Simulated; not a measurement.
# IO, a composed functional: a self-consistent calculation at fixed positions

Program: an electronic-structure code (development build), plane waves with its own PAW datasets. The system is an isolated atom, molecule or cluster in a periodic box.

## Input

Lengths are in Å, energies in eV and positions fractional. Keys for the starting density, mixing and convergence are left out.

```yaml
crystal:
  lattice:
    - [10.739044, 0.0, 0.0]
    - [0.0, 11.449736, 0.0]
    - [0.0, 0.0, 12.159289]
  atoms:
    - { symbol: I, position: [0.607697, 0.025562, 0.672764] }
    - { symbol: O, position: [0.659975, 0.206261, 0.763322] }
kpoints:
  mp_grid: { grid: [1, 1, 1], shift: [0.0, 0.0, 0.0] }
magnetization:
  spin_polarized: false
scf:
  occupations: { method: methfessel_paxton, width: 0.0236 }
  lower_state_search: "off"
hamiltonian:
  pseudopotentials: { kind: paw }
  xc: { exchange: rpbe, correlation: pbe }
basis:
  ecutwfc: 420
```

## Result

- Free energy: -8086.2064 eV per cell, -4043.1032 eV per atom (its zero depends on the PAW datasets)
- Energy extrapolated to zero smearing: -8086.2040 eV per cell
- Valence electrons: 23
- k-points at the start of the run: 1
- Spin: not polarised

Electrons near each atom are the smooth valence density's integral over a sphere (radii in Å: I 1.40, O 0.95). The spheres may overlap, only waves up to 11 Å⁻¹ are summed, and the values aren't ionic charges.

| Atom | Electrons |
|---|---|
| I 1 | 14.81 |
| O 2 | 5.16 |

Long-wave Fourier components of the smooth valence density, as its integral over the cell times exp(-iG·r), in electrons:

| h k l | d, Å | Re | Im |
|---|---|---|---|
| 0 0 1 | 12.159 | -7.01 | 20.3 |
| 0 1 0 | 11.450 | 17.5 | -8.43 |
| 1 0 0 | 10.739 | -15.7 | 15.1 |
| 0 1 1 | 8.336 | 0.88 | 15.9 |
| 0 1 -1 | 8.336 | -14.8 | -14.4 |
| 1 0 1 | 8.049 | -8.16 | -17.8 |
| 1 0 -1 | 8.049 | 18.8 | 9.67 |
| 1 1 0 | 7.833 | -6.35 | 15.8 |
| 1 -1 0 | 7.833 | -19.0 | 5.87 |
| 1 1 1 | 6.585 | -9.10 | -9.77 |
| 1 1 -1 | 6.585 | 18.9 | 0.17 |
| 1 -1 1 | 6.585 | 0.72 | -20.3 |
| 1 -1 -1 | 6.585 | 10.4 | 13.3 |
| 0 0 2 | 6.080 | -13.8 | -11.0 |

This state isn't known to be the ground state.
